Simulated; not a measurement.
# Se2U2, r2SCAN +U: a self-consistent calculation at fixed positions

Program: an electronic-structure code (development build), plane waves with its own PAW datasets. The cell matches entry 1538956 of the Crystallography Open Database, at 1.031 times its volume per atom.

## Input

Lengths are in Å, energies in eV and positions fractional. Keys for the starting density, mixing and convergence are left out.

```yaml
crystal:
  lattice:
    - [2.89245803, 5.78491607, 2.89245803]
    - [2.89245803, 0.0, 2.89245803]
    - [-2.89245803, 0.0, 2.89245803]
  atoms:
    - { symbol: Se, position: [0.0, 0.0, 0.0] }
    - { symbol: Se, position: [0.5, 0.0, 0.5] }
    - { symbol: U, position: [0.0, 0.5, 0.5] }
    - { symbol: U, position: [0.5, 0.5, 0.0] }
kpoints:
  mp_grid: { grid: [3, 5, 5], shift: [0.0, 0.5, 0.0] }
magnetization:
  spin_polarized: true
scf:
  occupations: { method: gaussian, width: 0.0372 }
hamiltonian:
  pseudopotentials: { kind: paw }
  xc: r2scan
  hubbard:
    projectors: atomic
    sites: [{ species: U, l: f, u: 8.25, j: 0.47 }]
basis:
  ecutwfc: 500
```

## Result

- Free energy: -39158.0164 eV per cell, -9789.5041 eV per atom (its zero depends on the PAW datasets)
- Energy extrapolated to zero smearing: -39158.0157 eV per cell
- Valence electrons: 60
- k-points at the start of the run: 38 (the crystal's symmetry wasn't imposed)
- Spin: collinear
- Total spin moment of the cell: about 0.0 μB

Electrons near each atom are the smooth valence density's integral over a sphere (radii in Å: Se 1.40, U 1.40). The spheres may overlap, only waves up to 11 Å⁻¹ are summed, and the values aren't ionic charges. The spin moments are the program's own, from other spheres that don't overlap.

| Atom | Electrons | Spin moment, μB |
|---|---|---|
| Se 1 | 15.40 | 0.01 |
| Se 2 | 15.40 | -0.01 |
| U 3 | 11.00 | -2.78 |
| U 4 | 11.00 | 2.78 |

Long-wave Fourier components of the smooth valence density, as the integral over the cell of the density times exp(-iG·r), in electrons:

| h k l | d, Å | Re | Im |
|---|---|---|---|
| 1 0 -1 | 3.340 | 10.2 | 0.00 |
| 2 1 0 | 3.340 | 10.3 | 0.00 |
| 0 1 0 | 3.340 | 10.2 | 0.00 |
| 1 0 1 | 3.340 | 10.2 | 0.00 |
| 2 0 0 | 2.893 | 31.9 | 0.00 |
| 1 1 1 | 2.893 | 32.0 | 0.00 |
| 1 1 -1 | 2.893 | 32.0 | 0.00 |
| 1 -1 -1 | 2.045 | 20.6 | 0.00 |
| 3 1 1 | 2.045 | 20.6 | 0.00 |
| 3 1 -1 | 2.045 | 20.6 | 0.00 |
| 1 -1 1 | 2.045 | 20.6 | 0.00 |
| 0 0 2 | 2.045 | 20.6 | 0.00 |
| 2 2 0 | 2.045 | 20.6 | 0.00 |
| 3 0 1 | 1.744 | 10.8 | 0.00 |

This state isn't known to be the ground state. An open f shell has many self-consistent states, and a run often ends in a higher one.
